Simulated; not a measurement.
# O2Na5SNi, BLYP: a self-consistent calculation at fixed positions

Program: an electronic-structure code (development build), plane waves with its own PAW datasets. The cell is strained, with displaced atoms. It was generated, and needn't be a real material.

## Input

Lengths are in Å, energies in eV and positions fractional. Keys for the starting density, mixing and convergence are left out.

```yaml
crystal:
  lattice:
    - [4.651739, 0.03735, 0.036395]
    - [0.03735, 4.601704, 0.003499]
    - [0.064668, 0.006218, 8.192586]
  atoms:
    - { symbol: O, position: [0.025574, 0.955728, 0.211825] }
    - { symbol: O, position: [0.015914, 0.957185, 0.74599] }
    - { symbol: Na, position: [0.048266, 0.446279, 0.260274] }
    - { symbol: Na, position: [0.487548, 0.01273, 0.257007] }
    - { symbol: Na, position: [0.979826, 0.508343, 0.732097] }
    - { symbol: Na, position: [0.491283, 0.037093, 0.735986] }
    - { symbol: S, position: [0.53108, 0.46434, 0.51078] }
    - { symbol: Na, position: [0.003617, 0.952895, 0.487] }
    - { symbol: Ni, position: [0.98155, 0.952365, 0.004159] }
kpoints:
  mp_grid: { grid: [4, 4, 3], shift: [0.5, 0.0, 0.5] }
magnetization:
  spin_polarized: false
scf:
  occupations: { method: fermi_dirac }
  lower_state_search: "off"
hamiltonian:
  pseudopotentials: { kind: paw }
  xc: blyp
basis:
  ecutwfc: 420
```

## Result

- Free energy: -15345.5320 eV per cell, -1705.0591 eV per atom (its zero depends on the PAW datasets)
- Energy extrapolated to zero smearing: -15345.4160 eV per cell
- Valence electrons: 81
- k-points at the start of the run: 24
- Spin: not polarised

Electrons near each atom are the smooth valence density's integral over a sphere (radii in Å: O 0.95, Na 1.40, S 1.32, Ni 1.38). The spheres may overlap, only waves up to 11 Å⁻¹ are summed, and the values aren't ionic charges.

| Atom | Electrons |
|---|---|
| O 1 | 5.70 |
| O 2 | 5.59 |
| Na 3 | 8.36 |
| Na 4 | 8.37 |
| Na 5 | 8.47 |
| Na 6 | 8.39 |
| S 7 | 5.28 |
| Na 8 | 8.47 |
| Ni 9 | 17.88 |

Long-wave Fourier components of the smooth valence density, as its integral over the cell times exp(-iG·r), in electrons:

| h k l | d, Å | Re | Im |
|---|---|---|---|
| 0 0 1 | 8.192 | 1.83 | -0.56 |
| 1 0 0 | 4.651 | 29.6 | -1.20 |
| 0 1 0 | 4.601 | 28.9 | 4.38 |
| 0 0 2 | 4.096 | -12.7 | -4.24 |
| 1 0 1 | 4.072 | 9.02 | 0.30 |
| 1 0 -1 | 4.018 | 16.1 | 1.82 |
| 0 1 1 | 4.014 | 11.5 | 2.29 |
| 0 1 -1 | 4.010 | 14.2 | 5.42 |
| 1 1 0 | 3.298 | 4.77 | 9.50 |
| 1 -1 0 | 3.245 | 6.23 | -9.86 |
| 1 0 2 | 3.098 | 9.45 | 3.51 |
| 1 1 1 | 3.072 | 5.36 | 3.25 |
| 0 1 2 | 3.061 | 8.56 | 5.44 |
| 0 1 -2 | 3.057 | 7.38 | 8.36 |

This state isn't known to be the ground state.
